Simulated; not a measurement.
# HfCo2Sn, PBE: a self-consistent calculation at fixed positions

Program: an electronic-structure code (development build), plane waves with its own PAW datasets. The cell is a known structure type with other elements put in, at an estimated volume. It was generated, and needn't be a real material.

## Input

Lengths are in Å, energies in eV and positions fractional. Keys for the starting density, mixing and convergence are left out.

```yaml
crystal:
  lattice:
    - [0.0, 3.16101623, 3.16101623]
    - [3.16101623, 0.0, 3.16101623]
    - [3.16101623, 3.16101623, 0.0]
  atoms:
    - { symbol: Hf, position: [0.5, 0.5, 0.5] }
    - { symbol: Co, position: [0.25, 0.25, 0.25] }
    - { symbol: Co, position: [0.75, 0.75, 0.75] }
    - { symbol: Sn, position: [0.0, 0.0, 0.0] }
kpoints:
  mp_grid: { grid: [5, 5, 5], shift: [0.0, 0.0, 0.0] }
magnetization:
  spin_polarized: true
  magnetic_field: 2.53
scf:
  occupations: { method: fermi_dirac, width: 0.101 }
hamiltonian:
  pseudopotentials: { kind: paw }
  xc: pbe
basis:
  ecutwfc: 420
```

## Result

- Free energy: -31999.3808 eV per cell, -7999.8452 eV per atom (its zero depends on the PAW datasets)
- Energy extrapolated to zero smearing: -31999.3641 eV per cell
- Valence electrons: 74
- k-points at the start of the run: 10
- Spin: collinear
- Total spin moment of the cell: about 1.9 μB

Electrons near each atom are the smooth valence density's integral over a sphere (radii in Å: Hf 1.40, Co 1.39, Sn 1.40). The spheres may overlap, only waves up to 11 Å⁻¹ are summed, and the values aren't ionic charges. The spin moments are the program's own, from other spheres that don't overlap.

| Atom | Electrons | Spin moment, μB |
|---|---|---|
| Hf 1 | 24.08 | -0.07 |
| Co 2 | 16.79 | 1.08 |
| Co 3 | 16.79 | 1.08 |
| Sn 4 | 12.47 | 0.01 |

Long-wave Fourier components of the smooth valence density, as its integral over the cell times exp(-iG·r), in electrons:

| h k l | d, Å | Re | Im |
|---|---|---|---|
| 0 0 1 | 3.650 | -9.99 | 0.00 |
| 0 1 0 | 3.650 | -9.99 | 0.00 |
| 1 0 0 | 3.650 | -9.99 | 0.00 |
| 1 1 1 | 3.650 | -9.99 | 0.00 |
| 0 1 1 | 3.161 | 0.56 | 0.00 |
| 1 0 1 | 3.161 | 0.56 | 0.00 |
| 1 1 0 | 3.161 | 0.56 | 0.00 |
| 0 1 -1 | 2.235 | 40.6 | 0.00 |
| 1 0 -1 | 2.235 | 40.6 | 0.00 |
| 1 1 2 | 2.235 | 40.6 | 0.00 |
| 1 -1 0 | 2.235 | 40.6 | 0.00 |
| 1 2 1 | 2.235 | 40.6 | 0.00 |
| 2 1 1 | 2.235 | 40.6 | 0.00 |
| 0 1 2 | 1.906 | -6.55 | 0.00 |

This state isn't known to be the ground state.
